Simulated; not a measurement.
# Eu2I2Se2F2, PBE with spin-orbit coupling: a self-consistent calculation at fixed positions

Program: an electronic-structure code (development build), plane waves with its own PAW datasets. The cell is a known structure type with other elements put in, at an estimated volume. It was generated, and needn't be a real material.

## Input

Lengths are in Å, energies in eV and positions fractional. Keys for the starting density, mixing and convergence are left out.

```yaml
crystal:
  lattice:
    - [4.50161721, 0.0, 0.0]
    - [0.0, 4.50161721, 0.0]
    - [0.0, 0.0, 9.98906181]
  atoms:
    - { symbol: Eu, position: [0.25, 0.25, 0.34758], spin: 7, spin_axis: [1.0, 0.0, 0.0] }
    - { symbol: Eu, position: [0.75, 0.75, 0.65242], spin: 7, spin_axis: [1.0, 0.0, 0.0] }
    - { symbol: I, position: [0.75, 0.25, 0.0] }
    - { symbol: I, position: [0.25, 0.75, 0.0] }
    - { symbol: Se, position: [0.75, 0.75, 0.1968] }
    - { symbol: Se, position: [0.25, 0.25, 0.8032] }
    - { symbol: F, position: [0.75, 0.25, 0.5] }
    - { symbol: F, position: [0.25, 0.75, 0.5] }
kpoints:
  mp_grid: { grid: [4, 4, 2], shift: [0.0, 0.0, 0.5] }
magnetization:
  noncollinear: true
  spin_orbit: true
scf:
  occupations: { method: gaussian, width: 0.0978 }
hamiltonian:
  pseudopotentials: { kind: paw_fr }
  xc: pbe
basis:
  ecutwfc: 420
```

## Result

The moments were held by a constraint that the input above leaves out: spin_locking {"lock_directions": true}.

- Free energy: -45143.6781 eV per cell, -5642.9598 eV per atom (its zero depends on the PAW datasets)
- Energy extrapolated to zero smearing: -45143.6520 eV per cell
- Valence electrons: 114
- k-points at the start of the run: 9
- Spin: spinor wavefunctions
- Total spin moment of the cell: about (13.5, 0.0, 0.0) μB

Electrons near each atom are the smooth valence density's integral over a sphere (radii in Å: Eu 1.40, I 1.40, Se 1.40, F 0.96). The spheres may overlap, only waves up to 11 Å⁻¹ are summed, and the values aren't ionic charges. The spin moments are the program's own, under a smooth weight round each atom that overlaps its neighbours', so an atom can show some of a neighbour's spin and they needn't add up to the total.

| Atom | Electrons | Spin moment (x, y, z), μB |
|---|---|---|
| Eu 1 | 14.60 | 6.37, 0.00, 0.00 |
| Eu 2 | 14.60 | 6.37, 0.00, 0.00 |
| I 3 | 15.03 | 0.00, 0.00, 0.00 |
| I 4 | 15.03 | 0.00, 0.00, 0.00 |
| Se 5 | 14.95 | -0.03, 0.00, 0.00 |
| Se 6 | 14.95 | -0.03, 0.00, 0.00 |
| F 7 | 6.66 | 0.02, 0.00, 0.00 |
| F 8 | 6.66 | 0.02, 0.00, 0.00 |

Long-wave Fourier components of the smooth valence density, as its integral over the cell times exp(-iG·r), in electrons:

| h k l | d, Å | Re | Im |
|---|---|---|---|
| 0 0 1 | 9.989 | 10.3 | 0.00 |
| 0 0 2 | 4.995 | 9.77 | 0.00 |
| 0 1 1 | 4.104 | 4.71 | 0.00 |
| 0 1 -1 | 4.104 | -4.71 | 0.00 |
| 1 0 1 | 4.104 | 4.71 | 0.00 |
| 1 0 -1 | 4.104 | -4.71 | 0.00 |
| 0 1 2 | 3.344 | 34.3 | 0.00 |
| 0 1 -2 | 3.344 | -34.3 | 0.00 |
| 1 0 2 | 3.344 | 34.3 | 0.00 |
| 1 0 -2 | 3.344 | -34.3 | 0.00 |
| 0 0 3 | 3.330 | 11.3 | 0.00 |
| 1 1 0 | 3.183 | -10.4 | 0.00 |
| 1 -1 0 | 3.183 | 10.4 | 0.00 |
| 1 1 1 | 3.033 | 13.3 | 0.00 |
